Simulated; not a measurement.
# Mg3O3, PBE: a self-consistent calculation at fixed positions

Program: an electronic-structure code (development build), plane waves with its own PAW datasets. The cell is a slab in vacuum. It was generated, and needn't be a real material.

## Input

Lengths are in Å, energies in eV and positions fractional. Keys for the starting density, mixing and convergence are left out.

```yaml
crystal:
  lattice:
    - [4.20422, 0.0, 0.0]
    - [-0.099286, 2.96148, 0.0]
    - [0.0, 0.0, 20.332759]
  atoms:
    - { symbol: Mg, position: [0.248865, 0.254895, 0.037436] }
    - { symbol: Mg, position: [0.751038, 0.754299, 0.114075] }
    - { symbol: Mg, position: [0.251825, 0.261691, 0.190703] }
    - { symbol: O, position: [0.75132, 0.250292, 0.038622] }
    - { symbol: O, position: [0.264287, 0.760685, 0.115515] }
    - { symbol: O, position: [0.764877, 0.254819, 0.190016] }
kpoints:
  mp_grid: { grid: [4, 6, 1], shift: [0.0, 0.0, 0.0] }
magnetization:
  spin_polarized: false
scf:
  occupations: { method: fermi_dirac }
  lower_state_search: "off"
hamiltonian:
  pseudopotentials: { kind: paw }
  xc: pbe
basis:
  ecutwfc: 420
```

## Result

- Free energy: -7478.5553 eV per cell, -1246.4259 eV per atom (its zero depends on the PAW datasets)
- Energy extrapolated to zero smearing: -7478.5534 eV per cell
- Valence electrons: 48
- k-points at the start of the run: 14
- Spin: not polarised

Electrons near each atom are the smooth valence density's integral over a sphere (radii in Å: Mg 1.40, O 0.95). The spheres may overlap, only waves up to 11 Å⁻¹ are summed, and the values aren't ionic charges.

| Atom | Electrons |
|---|---|
| Mg 1 | 9.20 |
| Mg 2 | 9.66 |
| Mg 3 | 9.26 |
| O 4 | 5.64 |
| O 5 | 5.76 |
| O 6 | 5.65 |

Long-wave Fourier components of the smooth valence density, as its integral over the cell times exp(-iG·r), in electrons:

| h k l | d, Å | Re | Im |
|---|---|---|---|
| 0 0 1 | 20.333 | 33.1 | -29.0 |
| 0 0 2 | 10.166 | 4.42 | -33.0 |
| 0 0 3 | 6.778 | -10.5 | -15.7 |
| 0 0 4 | 5.083 | -4.53 | -1.08 |
| 1 0 0 | 4.202 | 0.11 | -2.05 |
| 1 0 1 | 4.115 | -1.14 | -1.31 |
| 1 0 -1 | 4.115 | 1.01 | -1.02 |
| 0 0 5 | 4.067 | 5.64 | -2.46 |
| 1 0 2 | 3.883 | -0.51 | 0.15 |
| 1 0 -2 | 3.883 | -0.02 | -0.03 |
| 1 0 3 | 3.571 | 1.54 | -0.41 |
| 1 0 -3 | 3.571 | -1.64 | -1.30 |
| 0 0 6 | 3.389 | 4.78 | -10.5 |
| 1 0 4 | 3.239 | 1.79 | -3.53 |

This state isn't known to be the ground state.
